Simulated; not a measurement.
# Ga2Se, PBE: a self-consistent calculation at fixed positions

Program: an electronic-structure code (development build), plane waves with its own PAW datasets. The cell is a known structure type with other elements put in, then strained and with its atoms displaced. It was generated, and needn't be a real material.

## Input

Lengths are in Å, energies in eV and positions fractional. Keys for the starting density, mixing and convergence are left out.

```yaml
crystal:
  lattice:
    - [3.086771, -0.015327, 0.042657]
    - [-0.015327, 2.916389, -0.055197]
    - [0.088012, -0.113885, 6.073938]
  atoms:
    - { symbol: Ga, position: [0.492975, 0.510578, 0.303951] }
    - { symbol: Ga, position: [0.483293, 0.513915, 0.70251] }
    - { symbol: Se, position: [0.000915, 0.009863, 0.993137] }
kpoints:
  mp_grid: { grid: [6, 6, 3], shift: [0.0, 0.0, 0.5] }
magnetization:
  spin_polarized: false
scf:
  occupations: { method: fermi_dirac }
  lower_state_search: "off"
hamiltonian:
  pseudopotentials: { kind: paw }
  xc: pbe
basis:
  ecutwfc: 420
```

## Result

- Free energy: -13034.1403 eV per cell, -4344.7134 eV per atom (its zero depends on the PAW datasets)
- Energy extrapolated to zero smearing: -13034.1141 eV per cell
- Valence electrons: 42
- k-points at the start of the run: 56
- Spin: not polarised

Electrons near each atom are the smooth valence density's integral over a sphere (radii in Å: Ga 1.40, Se 1.40). The spheres may overlap, only waves up to 11 Å⁻¹ are summed, and the values aren't ionic charges.

| Atom | Electrons |
|---|---|
| Ga 1 | 11.94 |
| Ga 2 | 12.01 |
| Se 3 | 15.05 |

Long-wave Fourier components of the smooth valence density, as its integral over the cell times exp(-iG·r), in electrons:

| h k l | d, Å | Re | Im |
|---|---|---|---|
| 0 0 1 | 6.069 | 7.01 | 0.77 |
| 1 0 0 | 3.086 | -7.28 | -1.43 |
| 0 0 2 | 3.034 | -3.69 | 1.53 |
| 0 1 0 | 2.915 | -7.10 | 0.71 |
| 1 0 1 | 2.782 | 16.2 | 0.71 |
| 1 0 -1 | 2.720 | 15.0 | -0.04 |
| 0 1 -1 | 2.667 | 15.4 | -1.36 |
| 0 1 1 | 2.590 | 14.8 | -0.68 |
| 1 0 2 | 2.195 | 20.1 | 1.08 |
| 0 1 -2 | 2.143 | 19.8 | -1.66 |
| 1 0 -2 | 2.134 | 20.1 | 0.60 |
| 1 -1 0 | 2.129 | 22.6 | 2.66 |
| 1 1 0 | 2.109 | 22.6 | -0.59 |
| 0 1 2 | 2.064 | 19.4 | -1.14 |

This state isn't known to be the ground state.
